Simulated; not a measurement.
# C4Li2B4, a composed functional: a self-consistent calculation at fixed positions

Program: an electronic-structure code (development build), plane waves with its own PAW datasets. The cell is a known structure type with other elements put in, at an estimated volume. It was generated, and needn't be a real material.

## Input

Lengths are in Å, energies in eV and positions fractional. Keys for the starting density, mixing and convergence are left out.

```yaml
crystal:
  lattice:
    - [3.369277, 0.0, 0.0]
    - [0.0, 3.369277, 0.0]
    - [0.0, 0.0, 6.985489]
  atoms:
    - { symbol: C, position: [0.173, 0.5, 0.25] }
    - { symbol: C, position: [0.5, 0.827, 0.75] }
    - { symbol: C, position: [0.827, 0.5, 0.25] }
    - { symbol: C, position: [0.5, 0.173, 0.75] }
    - { symbol: Li, position: [0.0, 0.0, 0.0] }
    - { symbol: Li, position: [0.0, 0.0, 0.5] }
    - { symbol: B, position: [0.5, 0.226, 0.25] }
    - { symbol: B, position: [0.226, 0.5, 0.75] }
    - { symbol: B, position: [0.5, 0.774, 0.25] }
    - { symbol: B, position: [0.774, 0.5, 0.75] }
kpoints:
  mp_grid: { grid: [5, 5, 3], shift: [0.0, 0.0, 0.5] }
magnetization:
  spin_polarized: false
scf:
  occupations: { method: fermi_dirac, width: 0.0551 }
  lower_state_search: "off"
hamiltonian:
  pseudopotentials: { kind: paw }
  xc: { exchange: r2scan, correlation: pbe }
basis:
  ecutwfc: 500
```

## Result

- Free energy: -2036.7131 eV per cell, -203.6713 eV per atom (its zero depends on the PAW datasets)
- Energy extrapolated to zero smearing: -2036.7089 eV per cell
- Valence electrons: 34
- k-points at the start of the run: 12
- Spin: not polarised

Electrons near each atom are the smooth valence density's integral over a sphere (radii in Å: C 1.06, Li 1.40, B 1.15). The spheres may overlap, only waves up to 11 Å⁻¹ are summed, and the values aren't ionic charges.

| Atom | Electrons |
|---|---|
| C 1 | 5.29 |
| C 2 | 5.29 |
| C 3 | 5.29 |
| C 4 | 5.29 |
| Li 5 | 2.83 |
| Li 6 | 2.83 |
| B 7 | 4.38 |
| B 8 | 4.38 |
| B 9 | 4.38 |
| B 10 | 4.38 |

Long-wave Fourier components of the smooth valence density, as its integral over the cell times exp(-iG·r), in electrons:

| h k l | d, Å | Re | Im |
|---|---|---|---|
| 0 0 2 | 3.493 | -14.2 | 0.00 |
| 0 1 0 | 3.369 | -1.73 | 0.00 |
| 1 0 0 | 3.369 | -1.73 | 0.00 |
| 0 1 1 | 3.035 | 0.00 | 3.68 |
| 0 1 -1 | 3.035 | 0.00 | -3.68 |
| 1 0 1 | 3.035 | 0.00 | -3.68 |
| 1 0 -1 | 3.035 | 0.00 | 3.68 |
| 0 1 2 | 2.425 | 6.96 | 0.00 |
| 0 1 -2 | 2.425 | 6.96 | 0.00 |
| 1 0 2 | 2.425 | 6.96 | 0.00 |
| 1 0 -2 | 2.425 | 6.96 | 0.00 |
| 1 1 0 | 2.382 | -0.93 | 0.00 |
| 1 -1 0 | 2.382 | -0.93 | 0.00 |
| 1 1 2 | 1.968 | 5.73 | 0.00 |

This state isn't known to be the ground state.
